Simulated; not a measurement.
# Cd2Ti2O6, r2SCAN +U: a self-consistent calculation at fixed positions

Program: an electronic-structure code (development build), plane waves with its own PAW datasets. The cell matches entry 1010902 of the Crystallography Open Database, at 0.987 times its volume per atom.

## Input

Lengths are in Å, energies in eV and positions fractional. Keys for the starting density, mixing and convergence are left out.

```yaml
crystal:
  lattice:
    - [3.73422406, 3.73422406, 0.0]
    - [3.73422406, -3.73422406, 0.0]
    - [0.0, 0.0, 3.73422406]
  atoms:
    - { symbol: Cd, position: [0.0, 0.0, 0.0] }
    - { symbol: Cd, position: [0.5, 0.5, 0.0] }
    - { symbol: Ti, position: [0.0, 0.5, 0.5] }
    - { symbol: Ti, position: [0.5, 0.0, 0.5] }
    - { symbol: O, position: [0.0, 0.0, 0.5] }
    - { symbol: O, position: [0.5, 0.5, 0.5] }
    - { symbol: O, position: [0.25, 0.25, 0.0] }
    - { symbol: O, position: [0.75, 0.75, 0.0] }
    - { symbol: O, position: [0.25, 0.75, 0.0] }
    - { symbol: O, position: [0.75, 0.25, 0.0] }
kpoints:
  mp_grid: { grid: [4, 4, 5], shift: [0.5, 0.5, 0.5] }
magnetization:
  spin_polarized: true
scf:
  occupations: { method: fermi_dirac }
hamiltonian:
  pseudopotentials: { kind: paw }
  xc: r2scan
  hubbard: { projectors: atomic, sites: [{ species: Ti, l: d, u_eff: 2.66 }] }
basis:
  ecutwfc: 500
```

## Result

- Free energy: -24939.3051 eV per cell, -2493.9305 eV per atom (its zero depends on the PAW datasets)
- Energy extrapolated to zero smearing: -24939.2353 eV per cell
- Valence electrons: 100
- k-points at the start of the run: 9
- Spin: collinear
- Total spin moment of the cell: about 3.5 μB

Electrons near each atom are the smooth valence density's integral over a sphere (radii in Å: Cd 1.40, Ti 1.40, O 0.95). The spheres may overlap, only waves up to 11 Å⁻¹ are summed, and the values aren't ionic charges. The spin moments are the program's own, from other spheres that don't overlap.

| Atom | Electrons | Spin moment, μB |
|---|---|---|
| Cd 1 | 20.90 | 0.00 |
| Cd 2 | 20.90 | 0.00 |
| Ti 3 | 10.32 | 1.58 |
| Ti 4 | 10.32 | 1.58 |
| O 5 | 5.86 | -0.01 |
| O 6 | 5.86 | -0.01 |
| O 7 | 5.86 | -0.01 |
| O 8 | 5.86 | -0.01 |
| O 9 | 5.86 | -0.01 |
| O 10 | 5.86 | -0.01 |

Long-wave Fourier components of the smooth valence density, as the integral over the cell of the density times exp(-iG·r), in electrons:

| h k l | d, Å | Re | Im |
|---|---|---|---|
| 0 0 1 | 3.734 | 23.5 | 0.00 |
| 1 1 0 | 3.734 | 23.5 | 0.00 |
| 1 -1 0 | 3.734 | 23.5 | 0.00 |
| 0 2 0 | 2.640 | 29.1 | 0.00 |
| 1 1 1 | 2.640 | 29.1 | 0.00 |
| 1 1 -1 | 2.640 | 29.1 | 0.00 |
| 1 -1 1 | 2.640 | 29.1 | 0.00 |
| 1 -1 -1 | 2.640 | 29.1 | 0.00 |
| 2 0 0 | 2.640 | 29.1 | 0.00 |
| 0 2 1 | 2.156 | -10.7 | 0.00 |
| 0 2 -1 | 2.156 | -10.7 | 0.00 |
| 2 0 1 | 2.156 | -10.7 | 0.00 |
| 2 0 -1 | 2.156 | -10.7 | 0.00 |
| 0 0 2 | 1.867 | 42.7 | 0.00 |

This state isn't known to be the ground state.
